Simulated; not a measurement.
# EuNiF6, LDA +U: a self-consistent calculation at fixed positions

Program: an electronic-structure code (development build), plane waves with its own PAW datasets. The cell is a known structure type with other elements put in, then strained and with its atoms displaced. It was generated, and needn't be a real material.

## Input

Lengths are in Å, energies in eV and positions fractional. Keys for the starting density, mixing and convergence are left out.

```yaml
crystal:
  lattice:
    - [3.510502, 2.016497, 2.204161]
    - [-3.579039, 2.048448, 2.284017]
    - [-0.006599, -4.062027, 2.241403]
  atoms:
    - { symbol: Eu, position: [0.518369, 0.531375, 0.505904], spin: 0.84 }
    - { symbol: Ni, position: [0.009289, 0.983483, 0.972419], spin: 0.24 }
    - { symbol: F, position: [0.294119, 0.914911, 0.311552] }
    - { symbol: F, position: [0.272635, 0.245398, 0.867097] }
    - { symbol: F, position: [0.915549, 0.286743, 0.277741] }
    - { symbol: F, position: [0.73693, 0.085079, 0.743721] }
    - { symbol: F, position: [0.12351, 0.714708, 0.710073] }
    - { symbol: F, position: [0.704394, 0.729647, 0.081295] }
kpoints:
  mp_grid: { grid: [4, 4, 4], shift: [0.0, 0.5, 0.5] }
magnetization:
  spin_polarized: true
scf:
  occupations: { method: fermi_dirac, width: 0.0918 }
hamiltonian:
  pseudopotentials: { kind: paw }
  xc: lda
  hubbard:
    projectors: all-electron-ortho-atomic
    sites:
      - { species: Eu, l: f, u_eff: 3.38 }
      - { species: Ni, l: d, u_eff: 6.67 }
    double_counting: amf
basis:
  ecutwfc: 420
```

## Result

- Free energy: -19107.4471 eV per cell, -2388.4309 eV per atom (its zero depends on the PAW datasets)
- Energy extrapolated to zero smearing: -19107.4375 eV per cell
- Valence electrons: 77
- k-points at the start of the run: 32
- Spin: collinear
- Total spin moment of the cell: about 7.0 μB

Electrons near each atom are the smooth valence density's integral over a sphere (radii in Å: Eu 1.40, Ni 1.38, F 0.96). The spheres may overlap, only waves up to 11 Å⁻¹ are summed, and the values aren't ionic charges. The spin moments are the program's own, from other spheres that don't overlap.

| Atom | Electrons | Spin moment, μB |
|---|---|---|
| Eu 1 | 14.30 | 5.92 |
| Ni 2 | 19.11 | 0.67 |
| F 3 | 6.66 | 0.02 |
| F 4 | 6.71 | 0.03 |
| F 5 | 6.65 | 0.04 |
| F 6 | 6.75 | 0.03 |
| F 7 | 6.73 | 0.06 |
| F 8 | 6.68 | 0.02 |

Long-wave Fourier components of the smooth valence density, as its integral over the cell times exp(-iG·r), in electrons:

| h k l | d, Å | Re | Im |
|---|---|---|---|
| 0 1 0 | 4.585 | 10.5 | 3.99 |
| 0 0 1 | 4.515 | 7.13 | 4.99 |
| 1 0 0 | 4.479 | 8.08 | -0.69 |
| 1 -1 0 | 3.544 | 19.5 | 0.38 |
| 0 1 -1 | 3.539 | 20.8 | -3.92 |
| 1 0 -1 | 3.511 | 18.0 | -0.90 |
| 0 1 1 | 2.970 | 21.4 | 1.99 |
| 1 1 0 | 2.946 | 19.8 | -4.83 |
| 1 0 1 | 2.927 | 21.8 | 3.49 |
| 1 -1 -1 | 2.799 | 14.5 | -5.06 |
| 1 -1 1 | 2.777 | 15.0 | 2.24 |
| 1 1 -1 | 2.776 | 15.0 | 0.18 |
| 0 2 0 | 2.293 | 5.08 | -1.74 |
| 0 0 2 | 2.258 | 3.77 | 6.14 |

This state isn't known to be the ground state.
